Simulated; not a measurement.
# Fe2S4Rb2, a composed functional: a self-consistent calculation at fixed positions

Program: an electronic-structure code (development build), plane waves with its own PAW datasets. The cell is a crystal's, with a point defect. It was generated, and needn't be a real material.

## Input

Lengths are in Å, energies in eV and positions fractional. Keys for the starting density, mixing and convergence are left out.

```yaml
crystal:
  lattice:
    - [3.516724, 5.831621, -0.04366]
    - [3.529171, -5.839288, 0.175511]
    - [1.892332, 0.091951, -4.846434]
  atoms:
    - { symbol: Fe, position: [0.968019, 0.012706, 0.724578] }
    - { symbol: S, position: [0.030185, 0.985123, 0.249584] }
    - { symbol: Rb, position: [0.305153, 0.622706, 0.769163] }
    - { symbol: Rb, position: [0.683927, 0.384499, 0.29453] }
    - { symbol: S, position: [0.283203, 0.062764, 0.918058] }
    - { symbol: Fe, position: [0.940942, 0.732714, 0.608695] }
    - { symbol: S, position: [0.761922, 0.935479, 0.062894] }
    - { symbol: S, position: [0.099829, 0.311787, 0.339732] }
kpoints:
  mp_grid: { grid: [3, 3, 4], shift: [0.0, 0.0, 0.5] }
magnetization:
  spin_polarized: false
scf:
  occupations: { method: fermi_dirac }
  lower_state_search: "off"
hamiltonian:
  pseudopotentials: { kind: paw }
  xc: { exchange: { rpw86: 0.59, pbe: 0.41 }, correlation: pbe }
basis:
  ecutwfc: 420
```

## Result

- Free energy: -19207.2837 eV per cell, -2400.9105 eV per atom (its zero depends on the PAW datasets)
- Energy extrapolated to zero smearing: -19207.0951 eV per cell
- Valence electrons: 74
- k-points at the start of the run: 18
- Spin: not polarised

Electrons near each atom are the smooth valence density's integral over a sphere (radii in Å: Fe 1.40, S 1.32, Rb 1.40). The spheres may overlap, only waves up to 11 Å⁻¹ are summed, and the values aren't ionic charges.

| Atom | Electrons |
|---|---|
| Fe 1 | 16.79 |
| S 2 | 6.02 |
| Rb 3 | 7.49 |
| Rb 4 | 7.47 |
| S 5 | 5.54 |
| Fe 6 | 15.98 |
| S 7 | 5.97 |
| S 8 | 5.41 |

Long-wave Fourier components of the smooth valence density, as its integral over the cell times exp(-iG·r), in electrons:

| h k l | d, Å | Re | Im |
|---|---|---|---|
| 1 -1 0 | 5.832 | 21.5 | -7.28 |
| 0 1 0 | 5.790 | 14.3 | 9.52 |
| 1 0 0 | 5.713 | 30.3 | 4.31 |
| 0 0 1 | 4.878 | -8.49 | 15.2 |
| 1 0 1 | 4.480 | -7.95 | 9.20 |
| 0 1 1 | 4.398 | -9.53 | 3.72 |
| 1 -1 1 | 3.814 | -3.22 | 18.5 |
| 1 -1 -1 | 3.674 | -2.37 | -0.48 |
| 1 -2 0 | 3.374 | 11.4 | 0.65 |
| 2 -1 0 | 3.329 | 26.4 | -0.85 |
| 1 1 1 | 3.323 | -10.8 | 0.89 |
| 1 1 0 | 3.305 | 12.5 | 10.9 |
| 0 1 -1 | 3.297 | 19.2 | -16.0 |
| 1 0 -1 | 3.236 | -15.6 | -17.9 |

This state isn't known to be the ground state.
